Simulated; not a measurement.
# Ru6Mo2, r2SCAN: a self-consistent calculation at fixed positions

Program: an electronic-structure code (development build), plane waves with its own PAW datasets. The cell is a known structure type with other elements put in, then strained and with its atoms displaced. It was generated, and needn't be a real material.

## Input

Lengths are in Å, energies in eV and positions fractional. Keys for the starting density, mixing and convergence are left out.

```yaml
crystal:
  lattice:
    - [2.734, 4.739251, 0.007678]
    - [-2.748022, 4.747346, -0.001593]
    - [0.007409, 0.002807, 4.368881]
  atoms:
    - { symbol: Ru, position: [0.781971, 0.817887, 0.235614] }
    - { symbol: Ru, position: [0.179191, 0.636582, 0.746495] }
    - { symbol: Ru, position: [0.360837, 0.796878, 0.236069] }
    - { symbol: Ru, position: [0.172558, 0.206584, 0.801779] }
    - { symbol: Ru, position: [0.830325, 0.324773, 0.210373] }
    - { symbol: Ru, position: [0.662003, 0.1583, 0.738569] }
    - { symbol: Mo, position: [0.313378, 0.360061, 0.258784] }
    - { symbol: Mo, position: [0.684914, 0.678287, 0.703661] }
kpoints:
  mp_grid: { grid: [4, 4, 4], shift: [0.0, 0.0, 0.0] }
magnetization:
  spin_polarized: false
scf:
  occupations: { method: tetrahedron }
  lower_state_search: "off"
hamiltonian:
  pseudopotentials: { kind: paw }
  xc: r2scan
basis:
  ecutwfc: 500
```

## Result

- Free energy: -45277.1651 eV per cell, -5659.6456 eV per atom (its zero depends on the PAW datasets)
- Valence electrons: 124
- k-points at the start of the run: 36
- Spin: not polarised

Electrons near each atom are the smooth valence density's integral over a sphere (radii in Å: Ru 1.40, Mo 1.40). The spheres may overlap, only waves up to 11 Å⁻¹ are summed, and the values aren't ionic charges.

| Atom | Electrons |
|---|---|
| Ru 1 | 15.69 |
| Ru 2 | 15.56 |
| Ru 3 | 15.52 |
| Ru 4 | 15.61 |
| Ru 5 | 15.46 |
| Ru 6 | 15.43 |
| Mo 7 | 13.07 |
| Mo 8 | 13.11 |

Long-wave Fourier components of the smooth valence density, as its integral over the cell times exp(-iG·r), in electrons:

| h k l | d, Å | Re | Im |
|---|---|---|---|
| 0 1 0 | 4.753 | -6.34 | 0.51 |
| 1 1 0 | 4.743 | -6.87 | 2.12 |
| 1 0 0 | 4.740 | -3.17 | 1.94 |
| 0 0 1 | 4.369 | 4.53 | -0.62 |
| 0 1 -1 | 3.220 | -5.52 | -5.73 |
| 1 0 1 | 3.218 | 8.93 | 0.71 |
| 1 1 1 | 3.216 | -9.37 | -6.89 |
| 0 1 1 | 3.213 | 8.36 | -4.44 |
| 1 1 -1 | 3.211 | 9.58 | -1.19 |
| 1 0 -1 | 3.207 | -1.40 | -6.02 |
| 1 2 0 | 2.743 | -1.67 | -3.18 |
| 1 -1 0 | 2.741 | -3.42 | 12.0 |
| 2 1 0 | 2.736 | -1.24 | -3.58 |
| 0 2 0 | 2.376 | -30.6 | -1.12 |

This state isn't known to be the ground state.
